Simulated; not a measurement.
# O6Cl2Co2Sr4, PBE: a self-consistent calculation at fixed positions

Program: an electronic-structure code (development build), plane waves with its own PAW datasets. The cell is strained, with displaced atoms. It was generated, and needn't be a real material.

## Input

Lengths are in Å, energies in eV and positions fractional. Keys for the starting density, mixing and convergence are left out.

```yaml
crystal:
  lattice:
    - [3.895862, 0.008977, -0.042637]
    - [0.008977, 3.91354, -0.012355]
    - [-0.156112, -0.045238, 14.659015]
  atoms:
    - { symbol: O, position: [0.26781, 0.744264, 0.22489] }
    - { symbol: O, position: [0.755025, 0.225304, 0.230579] }
    - { symbol: O, position: [0.768157, 0.241469, 0.771035] }
    - { symbol: O, position: [0.246013, 0.754515, 0.775526] }
    - { symbol: Cl, position: [0.265266, 0.267873, 0.422343] }
    - { symbol: Cl, position: [0.753257, 0.741742, 0.572179] }
    - { symbol: Co, position: [0.250669, 0.256597, 0.204365] }
    - { symbol: Co, position: [0.740903, 0.759666, 0.798752] }
    - { symbol: Sr, position: [0.766235, 0.763615, 0.097537] }
    - { symbol: Sr, position: [0.248429, 0.236046, 0.904523] }
    - { symbol: O, position: [0.246779, 0.250654, 0.07516] }
    - { symbol: O, position: [0.752785, 0.753046, 0.926039] }
    - { symbol: Sr, position: [0.751781, 0.740018, 0.343463] }
    - { symbol: Sr, position: [0.234553, 0.255783, 0.657374] }
kpoints:
  mp_grid: { grid: [5, 5, 2], shift: [0.5, 0.0, 0.0] }
magnetization:
  spin_polarized: false
scf:
  occupations: { method: fermi_dirac }
  lower_state_search: "off"
hamiltonian:
  pseudopotentials: { kind: paw }
  xc: pbe
basis:
  ecutwfc: 420
```

## Result

- Free energy: -30006.9168 eV per cell, -2143.3512 eV per atom (its zero depends on the PAW datasets)
- Energy extrapolated to zero smearing: -30006.8320 eV per cell
- Valence electrons: 124
- k-points at the start of the run: 26
- Spin: not polarised

Electrons near each atom are the smooth valence density's integral over a sphere (radii in Å: O 0.95, Cl 1.28, Co 1.39, Sr 1.40). The spheres may overlap, only waves up to 11 Å⁻¹ are summed, and the values aren't ionic charges.

| Atom | Electrons |
|---|---|
| O 1 | 5.64 |
| O 2 | 5.63 |
| O 3 | 5.63 |
| O 4 | 5.64 |
| Cl 5 | 6.27 |
| Cl 6 | 6.26 |
| Co 7 | 17.17 |
| Co 8 | 17.22 |
| Sr 9 | 8.08 |
| Sr 10 | 8.08 |
| O 11 | 5.60 |
| O 12 | 5.61 |
| Sr 13 | 8.07 |
| Sr 14 | 8.06 |

Long-wave Fourier components of the smooth valence density, as its integral over the cell times exp(-iG·r), in electrons:

| h k l | d, Å | Re | Im |
|---|---|---|---|
| 0 0 1 | 14.656 | 16.8 | -0.43 |
| 0 0 2 | 7.328 | -35.1 | 0.82 |
| 0 0 3 | 4.885 | -21.7 | 0.60 |
| 0 1 0 | 3.913 | 1.04 | 0.07 |
| 1 0 0 | 3.895 | 0.64 | -0.01 |
| 0 1 -1 | 3.787 | 20.5 | -1.04 |
| 1 0 -1 | 3.785 | 18.8 | -1.03 |
| 0 1 1 | 3.775 | -16.2 | 1.93 |
| 1 0 1 | 3.744 | -17.9 | 0.49 |
| 0 0 4 | 3.664 | 4.70 | -0.47 |
| 1 0 -2 | 3.471 | 16.1 | 1.77 |
| 0 1 -2 | 3.461 | 14.7 | 0.16 |
| 0 1 2 | 3.443 | -16.6 | 1.14 |
| 1 0 2 | 3.409 | -15.5 | -1.06 |

This state isn't known to be the ground state.
